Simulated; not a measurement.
# Ge3Pd3Ta3, r2SCAN: a self-consistent calculation at fixed positions

Program: an electronic-structure code (development build), plane waves with its own PAW datasets. The cell is a known structure type with other elements put in, at an estimated volume. It was generated, and needn't be a real material.

## Input

Lengths are in Å, energies in eV and positions fractional. Keys for the starting density, mixing and convergence are left out.

```yaml
crystal:
  lattice:
    - [3.437895, 5.954607, 0.0]
    - [-3.437895, 5.954607, 0.0]
    - [0.0, 0.0, 3.70458]
  atoms:
    - { symbol: Ge, position: [0.3333, 0.3334, 0.0] }
    - { symbol: Ge, position: [0.6667, 0.6666, 0.0] }
    - { symbol: Ge, position: [0.0, 0.0, 0.5] }
    - { symbol: Pd, position: [0.2589, 0.7411, 0.0] }
    - { symbol: Pd, position: [0.7411, 0.0, 0.0] }
    - { symbol: Pd, position: [0.0, 0.2589, 0.0] }
    - { symbol: Ta, position: [0.5914, 0.4086, 0.5] }
    - { symbol: Ta, position: [0.4086, 0.0, 0.5] }
    - { symbol: Ta, position: [0.0, 0.5914, 0.5] }
kpoints:
  mp_grid: { grid: [3, 3, 5], shift: [0.0, 0.0, 0.5] }
magnetization:
  spin_polarized: false
scf:
  occupations: { method: fermi_dirac }
  lower_state_search: "off"
hamiltonian:
  pseudopotentials: { kind: paw }
  xc: r2scan
basis:
  ecutwfc: 500
```

## Result

- Free energy: -63701.4248 eV per cell, -7077.9361 eV per atom (its zero depends on the PAW datasets)
- Energy extrapolated to zero smearing: -63701.3146 eV per cell
- Valence electrons: 135
- k-points at the start of the run: 12
- Spin: not polarised

Electrons near each atom are the smooth valence density's integral over a sphere (radii in Å: Ge 1.40, Pd 1.40, Ta 1.40). The spheres may overlap, only waves up to 11 Å⁻¹ are summed, and the values aren't ionic charges.

| Atom | Electrons |
|---|---|
| Ge 1 | 13.36 |
| Ge 2 | 13.36 |
| Ge 3 | 13.35 |
| Pd 4 | 17.51 |
| Pd 5 | 17.51 |
| Pd 6 | 17.51 |
| Ta 7 | 10.89 |
| Ta 8 | 10.89 |
| Ta 9 | 10.89 |

Long-wave Fourier components of the smooth valence density, as its integral over the cell times exp(-iG·r), in electrons:

| h k l | d, Å | Re | Im |
|---|---|---|---|
| 0 1 0 | 5.955 | 6.95 | 0.00 |
| 1 0 0 | 5.955 | 6.96 | 0.00 |
| 1 1 0 | 5.955 | 6.96 | 0.00 |
| 0 0 1 | 3.705 | 26.9 | 0.00 |
| 1 2 0 | 3.438 | 7.45 | 12.1 |
| 1 -1 0 | 3.438 | 7.45 | 12.1 |
| 2 1 0 | 3.438 | 7.45 | -12.1 |
| 0 1 1 | 3.146 | -4.54 | 0.00 |
| 0 1 -1 | 3.146 | -4.54 | 0.00 |
| 1 0 1 | 3.146 | -4.52 | 0.00 |
| 1 0 -1 | 3.146 | -4.52 | 0.00 |
| 1 1 1 | 3.146 | -4.52 | 0.00 |
| 1 1 -1 | 3.146 | -4.52 | 0.00 |
| 0 2 0 | 2.977 | 0.20 | 0.00 |

This state isn't known to be the ground state.
